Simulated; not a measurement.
# Rb2TeF6V, PBE +U: a self-consistent calculation at fixed positions

Program: an electronic-structure code (development build), plane waves with its own PAW datasets. The cell is a known structure type with other elements put in, then strained and with its atoms displaced. It was generated, and needn't be a real material.

## Input

Lengths are in Å, energies in eV and positions fractional. Keys for the starting density, mixing and convergence are left out.

```yaml
crystal:
  lattice:
    - [-0.018801, 4.328589, 4.306217]
    - [4.33251, -0.021991, 4.309406]
    - [4.332593, 4.331861, -0.022074]
  atoms:
    - { symbol: Rb, position: [0.246216, 0.278974, 0.212057], spin: 0.0 }
    - { symbol: Rb, position: [0.726401, 0.773959, 0.748662], spin: 0.0 }
    - { symbol: Te, position: [0.500541, 0.482188, 0.499045], spin: 0.0 }
    - { symbol: F, position: [0.757309, 0.231443, 0.235631], spin: 0.0 }
    - { symbol: F, position: [0.212023, 0.753095, 0.241556], spin: 0.0 }
    - { symbol: F, position: [0.229857, 0.766744, 0.773652], spin: 0.0 }
    - { symbol: F, position: [0.796019, 0.226964, 0.760409], spin: 0.0 }
    - { symbol: F, position: [0.203521, 0.229076, 0.785832], spin: 0.0 }
    - { symbol: F, position: [0.767503, 0.771651, 0.268055], spin: 0.0 }
    - { symbol: V, position: [0.989253, 0.985863, 0.001494], spin: 2.0 }
kpoints:
  mp_grid: { grid: [4, 4, 4], shift: [0.0, 0.5, 0.0] }
magnetization:
  spin_polarized: true
scf:
  occupations: { method: fermi_dirac }
hamiltonian:
  pseudopotentials: { kind: paw }
  xc: pbe
  hubbard:
    projectors: all-electron-ortho-atomic
    sites: [{ species: V, l: d, u_eff: 4.37 }]
    double_counting: amf
basis:
  ecutwfc: 420
```

## Result

- Free energy: -21283.3807 eV per cell, -2128.3381 eV per atom (its zero depends on the PAW datasets)
- Energy extrapolated to zero smearing: -21283.3584 eV per cell
- Valence electrons: 89
- k-points at the start of the run: 32
- Spin: collinear
- Total spin moment of the cell: about 2.9 μB

Electrons near each atom are the smooth valence density's integral over a sphere (radii in Å: Rb 1.40, Te 1.40, F 0.96, V 1.40). The spheres may overlap, only waves up to 11 Å⁻¹ are summed, and the values aren't ionic charges. The spin moments are the program's own, from other spheres that don't overlap.

| Atom | Electrons | Spin moment, μB |
|---|---|---|
| Rb 1 | 7.47 | 0.01 |
| Rb 2 | 7.47 | 0.01 |
| Te 3 | 13.97 | 0.63 |
| F 4 | 6.72 | 0.10 |
| F 5 | 6.72 | 0.08 |
| F 6 | 6.73 | 0.05 |
| F 7 | 6.74 | 0.06 |
| F 8 | 6.72 | 0.09 |
| F 9 | 6.74 | 0.09 |
| V 10 | 12.85 | 0.19 |

Eigenvalues of the Hubbard occupation matrices (spin up; spin down):

- V 10 3d: 0.07 0.13 0.26 0.29 0.99; 0.07 0.10 0.16 0.18 0.99

Long-wave Fourier components of the smooth valence density, as its integral over the cell times exp(-iG·r), in electrons:

| h k l | d, Å | Re | Im |
|---|---|---|---|
| 0 0 1 | 5.014 | 2.34 | -0.15 |
| 0 1 0 | 5.014 | 1.88 | -0.39 |
| 1 0 0 | 5.009 | 4.08 | 0.84 |
| 1 1 1 | 4.980 | 5.85 | -0.12 |
| 0 1 1 | 4.342 | 22.8 | 1.55 |
| 1 0 1 | 4.341 | 23.4 | -2.35 |
| 1 1 0 | 4.319 | 23.1 | 3.78 |
| 1 -1 0 | 3.077 | 15.8 | 2.45 |
| 0 1 -1 | 3.071 | 15.3 | -2.79 |
| 1 0 -1 | 3.069 | 16.0 | -3.50 |
| 1 1 2 | 3.063 | 15.3 | 0.86 |
| 1 2 1 | 3.055 | 15.9 | 4.65 |
| 2 1 1 | 3.053 | 17.5 | 4.38 |
| 1 -1 1 | 2.623 | -3.61 | 1.22 |

This state isn't known to be the ground state.
